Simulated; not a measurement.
# Ce4Pd4Pb2, PBE: a self-consistent calculation at fixed positions

Program: an electronic-structure code (development build), plane waves with its own PAW datasets. The cell matches entry 1532871 of the Crystallography Open Database, at 0.976 times its volume per atom.

## Input

Lengths are in Å, energies in eV and positions fractional. Keys for the starting density, mixing and convergence are left out.

```yaml
crystal:
  lattice:
    - [7.846321, 0.0, 0.0]
    - [0.0, 7.846321, 0.0]
    - [0.0, 0.0, 3.834989]
  atoms:
    - { symbol: Ce, position: [0.1773, 0.6773, 0.5] }
    - { symbol: Ce, position: [0.3227, 0.1773, 0.5] }
    - { symbol: Ce, position: [0.8227, 0.3227, 0.5] }
    - { symbol: Ce, position: [0.6773, 0.8227, 0.5] }
    - { symbol: Pd, position: [0.376, 0.876, 0.0] }
    - { symbol: Pd, position: [0.124, 0.376, 0.0] }
    - { symbol: Pd, position: [0.624, 0.124, 0.0] }
    - { symbol: Pd, position: [0.876, 0.624, 0.0] }
    - { symbol: Pb, position: [0.0, 0.0, 0.0] }
    - { symbol: Pb, position: [0.5, 0.5, 0.0] }
kpoints:
  mp_grid: { grid: [3, 3, 5], shift: [0.5, 0.5, 0.0] }
magnetization:
  spin_polarized: false
scf:
  occupations: { method: fermi_dirac }
  lower_state_search: "off"
hamiltonian:
  pseudopotentials: { kind: paw }
  xc: pbe
basis:
  ecutwfc: 420
```

## Result

- Free energy: -78014.1878 eV per cell, -7801.4188 eV per atom (its zero depends on the PAW datasets)
- Energy extrapolated to zero smearing: -78013.7920 eV per cell
- Valence electrons: 148
- k-points at the start of the run: 9
- Spin: not polarised

Electrons near each atom are the smooth valence density's integral over a sphere (radii in Å: Ce 1.40, Pd 1.40, Pb 1.40). The spheres may overlap, only waves up to 11 Å⁻¹ are summed, and the values aren't ionic charges.

| Atom | Electrons |
|---|---|
| Ce 1 | 9.36 |
| Ce 2 | 9.36 |
| Ce 3 | 9.36 |
| Ce 4 | 9.36 |
| Pd 5 | 17.37 |
| Pd 6 | 17.37 |
| Pd 7 | 17.37 |
| Pd 8 | 17.37 |
| Pb 9 | 12.12 |
| Pb 10 | 12.12 |

Long-wave Fourier components of the smooth valence density, as its integral over the cell times exp(-iG·r), in electrons:

| h k l | d, Å | Re | Im |
|---|---|---|---|
| 1 1 0 | 5.548 | -15.9 | 0.00 |
| 1 -1 0 | 5.548 | -15.9 | 0.00 |
| 0 2 0 | 3.923 | 3.55 | 0.00 |
| 2 0 0 | 3.923 | 3.55 | 0.00 |
| 0 0 1 | 3.835 | 47.8 | 0.00 |
| 1 2 0 | 3.509 | 20.2 | 0.00 |
| 1 -2 0 | 3.509 | -20.2 | 0.00 |
| 2 1 0 | 3.509 | -20.2 | 0.00 |
| 2 -1 0 | 3.509 | 20.2 | 0.00 |
| 1 1 1 | 3.155 | -4.91 | 0.00 |
| 1 1 -1 | 3.155 | -4.91 | 0.00 |
| 1 -1 1 | 3.155 | -4.91 | 0.00 |
| 1 -1 -1 | 3.155 | -4.91 | 0.00 |
| 2 2 0 | 2.774 | 19.7 | 0.00 |

This state isn't known to be the ground state.
